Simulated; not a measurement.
# BrPb2Au4, r2SCAN: a self-consistent calculation at fixed positions

Program: an electronic-structure code (development build), plane waves with its own PAW datasets. The cell is a crystal's, with a point defect. It was generated, and needn't be a real material.

## Input

Lengths are in Å, energies in eV and positions fractional. Keys for the starting density, mixing and convergence are left out.

```yaml
crystal:
  lattice:
    - [4.336024, 0.029588, 0.069124]
    - [0.029588, 4.377683, -0.004887]
    - [0.162606, -0.011496, 10.17046]
  atoms:
    - { symbol: Br, position: [0.995623, 0.998203, 0.50263] }
    - { symbol: Pb, position: [0.48844, 0.489071, 0.726571] }
    - { symbol: Pb, position: [0.499639, 0.502592, 0.272141] }
    - { symbol: Au, position: [0.489087, 0.00038, 0.839161] }
    - { symbol: Au, position: [0.991641, 0.518977, 0.841832] }
    - { symbol: Au, position: [0.5007, 0.993863, 0.157314] }
    - { symbol: Au, position: [0.996479, 0.493147, 0.162979] }
kpoints:
  mp_grid: { grid: [4, 4, 2], shift: [0.0, 0.0, 0.0] }
magnetization:
  spin_polarized: false
scf:
  occupations: { method: fermi_dirac, width: 0.0716 }
  lower_state_search: "off"
hamiltonian:
  pseudopotentials: { kind: paw }
  xc: r2scan
total_charge: -1
basis:
  ecutwfc: 500
```

## Result

- Free energy: -79273.5725 eV per cell, -11324.7961 eV per atom (its zero depends on the PAW datasets)
- Energy extrapolated to zero smearing: -79273.5570 eV per cell
- Valence electrons: 112
- k-points at the start of the run: 20
- Spin: not polarised

Electrons near each atom are the smooth valence density's integral over a sphere (radii in Å: Br 1.40, Pb 1.40, Au 1.40). The spheres may overlap, only waves up to 11 Å⁻¹ are summed, and the values aren't ionic charges.

| Atom | Electrons |
|---|---|
| Br 1 | 6.06 |
| Pb 2 | 12.55 |
| Pb 3 | 12.57 |
| Au 4 | 18.09 |
| Au 5 | 18.10 |
| Au 6 | 18.08 |
| Au 7 | 18.13 |

Long-wave Fourier components of the smooth valence density, as its integral over the cell times exp(-iG·r), in electrons:

| h k l | d, Å | Re | Im |
|---|---|---|---|
| 0 0 1 | 10.167 | 28.6 | 0.02 |
| 0 0 2 | 5.083 | -42.5 | -0.22 |
| 0 1 0 | 4.377 | -15.1 | 1.20 |
| 1 0 0 | 4.334 | -15.1 | -0.46 |
| 1 0 1 | 4.034 | -0.69 | -0.21 |
| 0 1 -1 | 4.024 | -0.70 | 0.33 |
| 0 1 1 | 4.017 | -2.01 | 1.50 |
| 1 0 -1 | 3.942 | -2.99 | 0.35 |
| 0 0 3 | 3.389 | -47.9 | 0.58 |
| 1 0 2 | 3.351 | 19.3 | 1.24 |
| 0 1 -2 | 3.321 | 21.2 | 0.39 |
| 0 1 2 | 3.313 | 18.0 | -0.58 |
| 1 0 -2 | 3.247 | 18.0 | 0.04 |
| 1 1 0 | 3.101 | -29.8 | -0.10 |

This state isn't known to be the ground state.
